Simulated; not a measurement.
# Li3AuMg4Se4, PBE: a self-consistent calculation at fixed positions

Program: an electronic-structure code (development build), plane waves with its own PAW datasets. The cell is a stack of two films. It was generated, and needn't be a real material.

## Input

Lengths are in Å, energies in eV and positions fractional. Keys for the starting density, mixing and convergence are left out.

```yaml
crystal:
  lattice:
    - [6.580716, 0.059844, 0.008372]
    - [0.039481, 4.535271, 0.029082]
    - [0.012824, 0.067519, 10.412479]
  atoms:
    - { symbol: Li, position: [0.683559, 0.794812, 0.116105] }
    - { symbol: Li, position: [0.213183, 0.727829, 0.11184] }
    - { symbol: Li, position: [0.014219, 0.145984, 0.103573] }
    - { symbol: Au, position: [0.454029, 0.114034, 0.112927] }
    - { symbol: Mg, position: [0.595658, 0.801983, 0.346938] }
    - { symbol: Mg, position: [0.594556, 0.362396, 0.71693] }
    - { symbol: Mg, position: [0.114668, 0.236883, 0.484138] }
    - { symbol: Mg, position: [0.107573, 0.776659, 0.84659] }
    - { symbol: Se, position: [0.037505, 0.729436, 0.342602] }
    - { symbol: Se, position: [0.977428, 0.317279, 0.740148] }
    - { symbol: Se, position: [0.471908, 0.320191, 0.479755] }
    - { symbol: Se, position: [0.488095, 0.775018, 0.830145] }
kpoints:
  mp_grid: { grid: [3, 4, 2], shift: [0.0, 0.0, 0.5] }
magnetization:
  spin_polarized: false
scf:
  occupations: { method: fermi_dirac }
  lower_state_search: "off"
hamiltonian:
  pseudopotentials: { kind: paw }
  xc: pbe
basis:
  ecutwfc: 420
```

## Result

- Free energy: -43341.7073 eV per cell, -3611.8089 eV per atom (its zero depends on the PAW datasets)
- Energy extrapolated to zero smearing: -43341.6573 eV per cell
- Valence electrons: 132
- k-points at the start of the run: 12
- Spin: not polarised

Electrons near each atom are the smooth valence density's integral over a sphere (radii in Å: Li 1.40, Au 1.40, Mg 1.40, Se 1.40). The spheres may overlap, only waves up to 11 Å⁻¹ are summed, and the values aren't ionic charges.

| Atom | Electrons |
|---|---|
| Li 1 | 3.25 |
| Li 2 | 2.82 |
| Li 3 | 2.44 |
| Au 4 | 17.83 |
| Mg 5 | 8.74 |
| Mg 6 | 9.05 |
| Mg 7 | 8.89 |
| Mg 8 | 8.91 |
| Se 9 | 14.97 |
| Se 10 | 15.08 |
| Se 11 | 15.13 |
| Se 12 | 15.09 |

Long-wave Fourier components of the smooth valence density, as its integral over the cell times exp(-iG·r), in electrons:

| h k l | d, Å | Re | Im |
|---|---|---|---|
| 0 0 1 | 10.412 | -8.51 | 5.35 |
| 1 0 0 | 6.580 | -15.8 | -11.8 |
| 1 0 1 | 5.568 | -13.1 | 3.27 |
| 1 0 -1 | 5.556 | -4.52 | -6.16 |
| 0 0 2 | 5.206 | -15.1 | 17.9 |
| 0 1 0 | 4.534 | 1.73 | -3.66 |
| 0 1 1 | 4.177 | 27.5 | -0.43 |
| 0 1 -1 | 4.138 | 6.99 | 31.4 |
| 1 0 2 | 4.087 | -9.33 | -0.60 |
| 1 0 -2 | 4.078 | -15.8 | -23.6 |
| 1 1 0 | 3.765 | -9.15 | 0.93 |
| 1 -1 0 | 3.703 | -8.56 | -9.80 |
| 1 1 1 | 3.554 | 23.4 | 9.89 |
| 1 1 -1 | 3.527 | -29.0 | -27.9 |

This state isn't known to be the ground state.
